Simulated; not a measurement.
# Pb6Ta6Br2S2, r2SCAN: a self-consistent calculation at fixed positions

Program: an electronic-structure code (development build), plane waves with its own PAW datasets. The cell is a known structure type with other elements put in, then strained and with its atoms displaced. It was generated, and needn't be a real material.

## Input

Lengths are in Å, energies in eV and positions fractional. Keys for the starting density, mixing and convergence are left out.

```yaml
crystal:
  lattice:
    - [7.529359, -0.000223, -0.0042]
    - [-0.000118, 3.975408, 0.001785]
    - [-2.169024, 0.005751, 12.677964]
  atoms:
    - { symbol: Pb, position: [0.298448, 0.780142, 0.925585] }
    - { symbol: Pb, position: [0.703536, 0.251139, 0.067435] }
    - { symbol: Pb, position: [0.711143, 0.768341, 0.785227] }
    - { symbol: Pb, position: [0.296684, 0.250779, 0.221017] }
    - { symbol: Pb, position: [0.251007, 0.243846, 0.543266] }
    - { symbol: Pb, position: [0.743663, 0.748636, 0.446228] }
    - { symbol: Ta, position: [0.954073, 0.262086, 0.862943] }
    - { symbol: Ta, position: [0.04359, 0.749516, 0.138602] }
    - { symbol: Ta, position: [0.966172, 0.245796, 0.369822] }
    - { symbol: Ta, position: [0.049696, 0.761947, 0.625848] }
    - { symbol: Ta, position: [0.406087, 0.243613, 0.773328] }
    - { symbol: Ta, position: [0.58563, 0.759463, 0.230081] }
    - { symbol: Br, position: [0.34387, 0.757453, 0.424244] }
    - { symbol: Br, position: [0.669641, 0.238274, 0.584751] }
    - { symbol: S, position: [0.641548, 0.737963, 0.951728] }
    - { symbol: S, position: [0.379224, 0.234534, 0.048414] }
kpoints:
  mp_grid: { grid: [3, 5, 2], shift: [0.0, 0.5, 0.5] }
magnetization:
  spin_polarized: false
scf:
  occupations: { method: fermi_dirac }
  lower_state_search: "off"
hamiltonian:
  pseudopotentials: { kind: paw }
  xc: r2scan
basis:
  ecutwfc: 500
```

## Result

- Free energy: -138564.2352 eV per cell, -8660.2647 eV per atom (its zero depends on the PAW datasets)
- Energy extrapolated to zero smearing: -138563.9772 eV per cell
- Valence electrons: 188
- k-points at the start of the run: 15
- Spin: not polarised

Electrons near each atom are the smooth valence density's integral over a sphere (radii in Å: Pb 1.40, Ta 1.40, Br 1.40, S 1.32). The spheres may overlap, only waves up to 11 Å⁻¹ are summed, and the values aren't ionic charges.

| Atom | Electrons |
|---|---|
| Pb 1 | 12.28 |
| Pb 2 | 12.32 |
| Pb 3 | 12.47 |
| Pb 4 | 12.39 |
| Pb 5 | 12.34 |
| Pb 6 | 12.26 |
| Ta 7 | 10.84 |
| Ta 8 | 10.79 |
| Ta 9 | 10.85 |
| Ta 10 | 10.84 |
| Ta 11 | 10.83 |
| Ta 12 | 10.86 |
| Br 13 | 6.22 |
| Br 14 | 6.17 |
| S 15 | 5.74 |
| S 16 | 5.67 |

Long-wave Fourier components of the smooth valence density, as its integral over the cell times exp(-iG·r), in electrons:

| h k l | d, Å | Re | Im |
|---|---|---|---|
| 0 0 1 | 12.677 | 5.48 | -0.44 |
| 1 0 0 | 7.421 | -3.04 | -0.53 |
| 1 0 -1 | 6.936 | -10.7 | 1.51 |
| 0 0 2 | 6.338 | 1.19 | 2.91 |
| 1 0 1 | 5.978 | -12.7 | 2.46 |
| 1 0 -2 | 5.281 | 14.5 | 0.88 |
| 1 0 2 | 4.461 | -3.06 | -0.01 |
| 0 0 3 | 4.226 | -23.5 | 0.83 |
| 0 1 0 | 3.975 | 4.72 | -0.19 |
| 1 0 -3 | 3.972 | -26.0 | 2.15 |
| 0 1 1 | 3.794 | -1.59 | 1.33 |
| 0 1 -1 | 3.792 | 2.00 | -1.83 |
| 2 0 -1 | 3.736 | 8.54 | 4.15 |
| 2 0 0 | 3.710 | -18.6 | -0.16 |

This state isn't known to be the ground state.
